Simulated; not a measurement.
# Mn6Sn2, r2SCAN +U with spin-orbit coupling: a self-consistent calculation at fixed positions

Program: an electronic-structure code (development build), plane waves with its own PAW datasets. The cell is a crystal's, with a point defect. It was generated, and needn't be a real material.

## Input

Lengths are in Å, energies in eV and positions fractional. Keys for the starting density, mixing and convergence are left out.

```yaml
crystal:
  lattice:
    - [2.915822, 4.885269, 0.141836]
    - [-2.936848, 4.897409, 0.096523]
    - [0.036202, 0.109948, 4.376536]
  atoms:
    - { symbol: Mn, position: [0.815783, 0.87135, 0.253617], spin: 4.5, spin_axis: [-0.1043, 0.60584, -0.78872] }
    - { symbol: Mn, position: [0.188108, 0.644716, 0.787363], spin: 4.5, spin_axis: [-0.1043, 0.60584, -0.78872] }
    - { symbol: Mn, position: [0.322846, 0.839275, 0.278224], spin: 4.5, spin_axis: [-0.1043, 0.60584, -0.78872] }
    - { symbol: Mn, position: [0.164454, 0.166208, 0.737168], spin: 4.5, spin_axis: [-0.1043, 0.60584, -0.78872] }
    - { symbol: Mn, position: [0.839626, 0.325058, 0.231624], spin: 4.5, spin_axis: [-0.1043, 0.60584, -0.78872] }
    - { symbol: Sn, position: [0.679492, 0.166274, 0.767147] }
    - { symbol: Mn, position: [0.36837, 0.284967, 0.237088], spin: 4.5, spin_axis: [-0.1043, 0.60584, -0.78872] }
    - { symbol: Sn, position: [0.67659, 0.654474, 0.777006] }
kpoints:
  mp_grid: { grid: [4, 4, 4], shift: [0.0, 0.5, 0.5] }
magnetization:
  noncollinear: true
  spin_orbit: true
scf:
  occupations: { method: fermi_dirac }
hamiltonian:
  pseudopotentials: { kind: paw_fr }
  xc: r2scan
  hubbard:
    projectors: all-electron-ortho-atomic
    sites: [{ species: Mn, l: d, u_eff: 4.42 }]
basis:
  ecutwfc: 500
```

## Result

- Free energy: -35462.6665 eV per cell, -4432.8333 eV per atom (its zero depends on the PAW datasets)
- Energy extrapolated to zero smearing: -35462.6219 eV per cell
- Valence electrons: 118
- k-points at the start of the run: 64
- Spin: spinor wavefunctions
- Total spin moment of the cell: about (0.0, -0.1, 0.1) μB

Electrons near each atom are the smooth valence density's integral over a sphere (radii in Å: Mn 1.40, Sn 1.40). The spheres may overlap, only waves up to 11 Å⁻¹ are summed, and the values aren't ionic charges. The spin moments are the program's own, under a smooth weight round each atom that overlaps its neighbours', so an atom can show some of a neighbour's spin and they needn't add up to the total.

| Atom | Electrons | Spin moment (x, y, z), μB |
|---|---|---|
| Mn 1 | 14.40 | -0.41, 2.38, -3.10 |
| Mn 2 | 14.22 | 0.43, -2.51, 3.26 |
| Mn 3 | 14.27 | 0.42, -2.47, 3.22 |
| Mn 4 | 14.31 | -0.43, 2.48, -3.23 |
| Mn 5 | 14.40 | 0.41, -2.38, 3.09 |
| Sn 6 | 12.81 | 0.00, -0.02, 0.02 |
| Mn 7 | 14.40 | -0.42, 2.43, -3.16 |
| Sn 8 | 12.69 | 0.00, 0.02, -0.03 |

Eigenvalues of the Hubbard occupation matrices (spin and orbital together):

- Mn 1 3d: 0.06 0.09 0.12 0.15 0.19 0.97 0.98 0.98 0.98 0.99
- Mn 2 3d: 0.04 0.07 0.10 0.11 0.14 0.98 0.98 0.98 0.99 0.99
- Mn 3 3d: 0.03 0.04 0.10 0.12 0.16 0.98 0.98 0.98 0.99 0.99
- Mn 4 3d: 0.04 0.08 0.11 0.11 0.14 0.98 0.98 0.98 0.99 0.99
- Mn 5 3d: 0.06 0.10 0.14 0.15 0.17 0.97 0.98 0.98 0.98 0.99
- Mn 7 3d: 0.04 0.04 0.11 0.14 0.22 0.97 0.98 0.98 0.98 0.99

Long-wave Fourier components of the smooth valence density, as its integral over the cell times exp(-iG·r), in electrons:

| h k l | d, Å | Re | Im |
|---|---|---|---|
| 0 1 0 | 5.032 | 4.97 | -5.27 |
| 1 0 0 | 5.010 | -0.68 | -1.11 |
| 1 1 0 | 4.887 | 2.03 | -0.19 |
| 0 0 1 | 4.372 | 4.78 | -3.90 |
| 1 0 1 | 3.360 | 5.12 | 6.39 |
| 1 1 1 | 3.342 | 2.00 | 3.51 |
| 0 1 1 | 3.319 | -6.25 | -8.19 |
| 0 1 -1 | 3.281 | -2.47 | 6.90 |
| 1 0 -1 | 3.232 | -4.62 | -1.33 |
| 1 1 -1 | 3.181 | -0.49 | 3.50 |
| 1 -1 0 | 2.926 | -1.56 | 0.70 |
| 1 2 0 | 2.852 | -4.30 | 5.16 |
| 2 1 0 | 2.841 | -0.05 | -3.15 |
| 0 2 0 | 2.516 | -30.7 | -0.61 |

This state isn't known to be the ground state.
